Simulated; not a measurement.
# Si2Cu, a composed functional: a self-consistent calculation at fixed positions

Program: an electronic-structure code (development build), plane waves with its own PAW datasets. The cell is a known structure type with other elements put in, at an estimated volume. It was generated, and needn't be a real material.

## Input

Lengths are in Å, energies in eV and positions fractional. Keys for the starting density, mixing and convergence are left out.

```yaml
crystal:
  lattice:
    - [2.762015, 0.0, 0.0]
    - [0.0, 2.762015, 0.0]
    - [0.0, 0.0, 5.69873]
  atoms:
    - { symbol: Si, position: [0.5, 0.5, 0.295] }
    - { symbol: Si, position: [0.5, 0.5, 0.705] }
    - { symbol: Cu, position: [0.0, 0.0, 0.0] }
kpoints:
  mp_grid: { grid: [4, 4, 2], shift: [0, 0, 0] }
magnetization:
  spin_polarized: false
scf:
  occupations: { method: fermi_dirac, width: 0.0263 }
hamiltonian:
  pseudopotentials: { kind: paw }
  xc:
    exchange: pbe
    correlation: pbe
    exx: { coeff: 0.234, omega: 0.34 }
basis:
  ecutwfc: 420
```

## Result

The hybrid ran on the mesh above. Its free energy and density were then corrected to a 6×6×3 mesh, by adding the change that a PBE run showed between the two meshes.

- Free energy: -7895.5737 eV per cell, -2631.8579 eV per atom (its zero depends on the PAW datasets)
- Valence electrons: 27
- k-points at the start of the run: 12
- Spin: not polarised

Electrons near each atom are the smooth valence density's integral over a sphere (radii in Å: Si 1.40, Cu 1.40). The spheres may overlap, only waves up to 11 Å⁻¹ are summed, and the values aren't ionic charges.

| Atom | Electrons |
|---|---|
| Si 1 | 3.42 |
| Si 2 | 3.42 |
| Cu 3 | 18.80 |

Long-wave Fourier components of the smooth valence density, as its integral over the cell times exp(-iG·r), in electrons:

| h k l | d, Å | Re | Im |
|---|---|---|---|
| 0 0 1 | 5.699 | 15.9 | 0.00 |
| 0 0 2 | 2.849 | 12.8 | 0.00 |
| 0 1 0 | 2.762 | 12.5 | 0.00 |
| 1 0 0 | 2.762 | 12.5 | 0.00 |
| 0 1 1 | 2.486 | 13.5 | 0.00 |
| 0 1 -1 | 2.486 | 13.5 | 0.00 |
| 1 0 1 | 2.486 | 13.5 | 0.00 |
| 1 0 -1 | 2.486 | 13.5 | 0.00 |
| 0 1 2 | 1.983 | 11.3 | 0.00 |
| 0 1 -2 | 1.983 | 11.3 | 0.00 |
| 1 0 2 | 1.983 | 11.3 | 0.00 |
| 1 0 -2 | 1.983 | 11.3 | 0.00 |
| 1 1 0 | 1.953 | 11.2 | 0.00 |
| 1 -1 0 | 1.953 | 11.2 | 0.00 |

This state isn't known to be the ground state.
